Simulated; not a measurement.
# YAu, PBE: a self-consistent calculation at fixed positions

Program: an electronic-structure code (development build), plane waves with its own PAW datasets. The cell is a crystal's, with a point defect. It was generated, and needn't be a real material.

## Input

Lengths are in Å, energies in eV and positions fractional. Keys for the starting density, mixing and convergence are left out.

```yaml
crystal:
  lattice:
    - [-0.015325, 3.257578, 3.327962]
    - [3.338206, -0.012373, 3.325011]
    - [3.338678, 3.255099, -0.012846]
  atoms:
    - { symbol: "Y", position: [0.996121, 0.019599, 0.959761] }
    - { symbol: Au, position: [0.227758, 0.233762, 0.253877] }
kpoints:
  mp_grid: { grid: [5, 5, 5], shift: [0.0, 0.0, 0.5] }
magnetization:
  spin_polarized: false
scf:
  occupations: { method: fermi_dirac }
  lower_state_search: "off"
hamiltonian:
  pseudopotentials: { kind: paw }
  xc: pbe
basis:
  ecutwfc: 420
```

## Result

- Free energy: -16998.4201 eV per cell, -8499.2101 eV per atom (its zero depends on the PAW datasets)
- Energy extrapolated to zero smearing: -16998.4034 eV per cell
- Valence electrons: 30
- k-points at the start of the run: 63
- Spin: not polarised

Electrons near each atom are the smooth valence density's integral over a sphere (radii in Å: Y 1.40, Au 1.40). The spheres may overlap, only waves up to 11 Å⁻¹ are summed, and the values aren't ionic charges.

| Atom | Electrons |
|---|---|
| Y 1 | 8.78 |
| Au 2 | 17.90 |

Long-wave Fourier components of the smooth valence density, as its integral over the cell times exp(-iG·r), in electrons:

| h k l | d, Å | Re | Im |
|---|---|---|---|
| 1 0 0 | 3.834 | 8.45 | -13.7 |
| 0 0 1 | 3.830 | 5.91 | -12.4 |
| 0 1 0 | 3.829 | 7.88 | -14.7 |
| 1 1 1 | 3.810 | 3.37 | 14.6 |
| 0 1 1 | 3.346 | -6.97 | -0.23 |
| 1 1 0 | 3.333 | -6.58 | -3.64 |
| 1 0 1 | 3.263 | -6.98 | 0.12 |
| 1 0 -1 | 2.367 | 12.7 | 0.61 |
| 1 2 1 | 2.356 | 12.4 | 2.94 |
| 1 -1 0 | 2.341 | 12.7 | 0.91 |
| 0 1 -1 | 2.335 | 12.3 | -0.27 |
| 1 1 2 | 2.331 | 12.1 | 3.18 |
| 2 1 1 | 2.328 | 12.0 | 3.77 |
| 1 -1 -1 | 2.017 | 2.43 | 6.75 |

This state isn't known to be the ground state.
